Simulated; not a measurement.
# I2O2Br2, a composed functional: a self-consistent calculation at fixed positions

Program: an electronic-structure code (development build), plane waves with its own PAW datasets. The cell is a known structure type with other elements put in, at an estimated volume. It was generated, and needn't be a real material.

## Input

Lengths are in Å, energies in eV and positions fractional. Keys for the starting density, mixing and convergence are left out.

```yaml
crystal:
  lattice:
    - [4.242394, 0.0, 0.0]
    - [0.0, 4.242394, 0.0]
    - [0.0, 0.0, 8.046503]
  atoms:
    - { symbol: I, position: [0.0, 0.5, 0.16] }
    - { symbol: I, position: [0.5, 0.0, 0.84] }
    - { symbol: O, position: [0.0, 0.0, 0.0] }
    - { symbol: O, position: [0.5, 0.5, 0.0] }
    - { symbol: Br, position: [0.0, 0.5, 0.64] }
    - { symbol: Br, position: [0.5, 0.0, 0.36] }
kpoints:
  mp_grid: { grid: [3, 3, 1], shift: [0, 0, 0] }
magnetization:
  spin_polarized: false
scf:
  occupations: { method: fermi_dirac }
hamiltonian:
  pseudopotentials: { kind: paw }
  xc: { exchange: pbe, correlation: pbe, exx: { coeff: 0.177 } }
basis:
  ecutwfc: 420
```

## Result

The hybrid ran on the mesh above. Its free energy and density were then corrected to a 4×4×3 mesh, by adding the change that a PBE run showed between the two meshes.

- Free energy: -21724.2239 eV per cell, -3620.7040 eV per atom (its zero depends on the PAW datasets)
- Valence electrons: 60
- k-points at the start of the run: 3
- Spin: not polarised

Electrons near each atom are the smooth valence density's integral over a sphere (radii in Å: I 1.40, O 0.95, Br 1.40). The spheres may overlap, only waves up to 11 Å⁻¹ are summed, and the values aren't ionic charges.

| Atom | Electrons |
|---|---|
| I 1 | 14.62 |
| I 2 | 14.62 |
| O 3 | 5.37 |
| O 4 | 5.37 |
| Br 5 | 5.91 |
| Br 6 | 5.91 |

Long-wave Fourier components of the smooth valence density, as its integral over the cell times exp(-iG·r), in electrons:

| h k l | d, Å | Re | Im |
|---|---|---|---|
| 0 0 1 | 8.046 | 20.1 | 0.00 |
| 0 0 2 | 4.023 | -1.77 | 0.00 |
| 0 1 1 | 3.753 | 0.00 | 13.5 |
| 0 1 -1 | 3.753 | 0.00 | -13.5 |
| 1 0 1 | 3.753 | 0.00 | -13.5 |
| 1 0 -1 | 3.753 | 0.00 | 13.5 |
| 1 1 0 | 3.000 | -16.8 | 0.00 |
| 1 -1 0 | 3.000 | -16.8 | 0.00 |
| 0 1 2 | 2.919 | 0.00 | 22.8 |
| 0 1 -2 | 2.919 | 0.00 | -22.8 |
| 1 0 2 | 2.919 | 0.00 | -22.8 |
| 1 0 -2 | 2.919 | 0.00 | 22.8 |
| 1 1 1 | 2.811 | 1.38 | 0.00 |
| 1 1 -1 | 2.811 | 1.38 | 0.00 |

This state isn't known to be the ground state.
